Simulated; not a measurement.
# W2Cl8S2, a composed functional: a self-consistent calculation at fixed positions

Program: an electronic-structure code (development build), plane waves with its own PAW datasets. The cell is strained, with displaced atoms. It was generated, and needn't be a real material.

## Input

Lengths are in Å, energies in eV and positions fractional. Keys for the starting density, mixing and convergence are left out.

```yaml
crystal:
  lattice:
    - [8.442635, -0.070471, 0.040619]
    - [-2.299212, 5.690879, 0.077871]
    - [-1.709865, -0.021859, 6.873198]
  atoms:
    - { symbol: W, position: [0.786304, 0.136916, 0.263987] }
    - { symbol: W, position: [0.214038, 0.845483, 0.763287] }
    - { symbol: Cl, position: [0.528678, 0.052782, 0.259219] }
    - { symbol: Cl, position: [0.466958, 0.926209, 0.733195] }
    - { symbol: Cl, position: [0.06834, 0.135534, 0.358644] }
    - { symbol: Cl, position: [0.921917, 0.916251, 0.666557] }
    - { symbol: S, position: [0.705635, 0.274832, 0.965007] }
    - { symbol: S, position: [0.309316, 0.679523, 0.043903] }
    - { symbol: Cl, position: [0.71324, 0.453125, 0.458177] }
    - { symbol: Cl, position: [0.301862, 0.555501, 0.551965] }
    - { symbol: Cl, position: [0.906293, 0.754731, 0.166267] }
    - { symbol: Cl, position: [0.092561, 0.22654, 0.844582] }
kpoints:
  mp_grid: { grid: [3, 3, 3], shift: [0.5, 0.5, 0.5] }
magnetization:
  spin_polarized: false
scf:
  occupations: { method: fermi_dirac }
  lower_state_search: "off"
hamiltonian:
  pseudopotentials: { kind: paw }
  xc: { exchange: { rpbe: 0.57, pbe: 0.43 }, correlation: pbe }
basis:
  ecutwfc: 420
```

## Result

- Free energy: -31240.0914 eV per cell, -2603.3410 eV per atom (its zero depends on the PAW datasets)
- Energy extrapolated to zero smearing: -31239.9461 eV per cell
- Valence electrons: 96
- k-points at the start of the run: 14
- Spin: not polarised

Electrons near each atom are the smooth valence density's integral over a sphere (radii in Å: W 1.40, Cl 1.28, S 1.32). The spheres may overlap, only waves up to 11 Å⁻¹ are summed, and the values aren't ionic charges.

| Atom | Electrons |
|---|---|
| W 1 | 12.58 |
| W 2 | 12.44 |
| Cl 3 | 6.53 |
| Cl 4 | 6.48 |
| Cl 5 | 6.26 |
| Cl 6 | 6.23 |
| S 7 | 5.23 |
| S 8 | 5.22 |
| Cl 9 | 6.11 |
| Cl 10 | 6.12 |
| Cl 11 | 6.10 |
| Cl 12 | 6.14 |

Long-wave Fourier components of the smooth valence density, as the integral over the cell of the density times exp(-iG·r), in electrons:

| h k l | d, Å | Re | Im |
|---|---|---|---|
| 1 0 0 | 7.618 | 8.19 | 0.61 |
| 0 0 1 | 6.881 | -3.17 | 0.25 |
| 1 0 -1 | 5.763 | -26.0 | -1.85 |
| 0 1 0 | 5.672 | 19.8 | 0.04 |
| 1 -1 0 | 5.666 | -15.4 | 4.49 |
| 1 -1 -1 | 4.795 | -14.2 | -1.63 |
| 1 0 1 | 4.633 | 24.4 | -1.70 |
| 0 1 1 | 4.399 | -12.5 | 2.05 |
| 0 1 -1 | 4.354 | 17.5 | 1.02 |
| 1 -1 1 | 4.048 | -0.60 | -1.00 |
| 1 1 0 | 3.908 | 20.9 | -0.14 |
| 2 -1 0 | 3.902 | 25.3 | 0.24 |
| 2 0 0 | 3.809 | -12.2 | 1.96 |
| 2 -1 -1 | 3.786 | 6.42 | -1.35 |

This state isn't known to be the ground state.
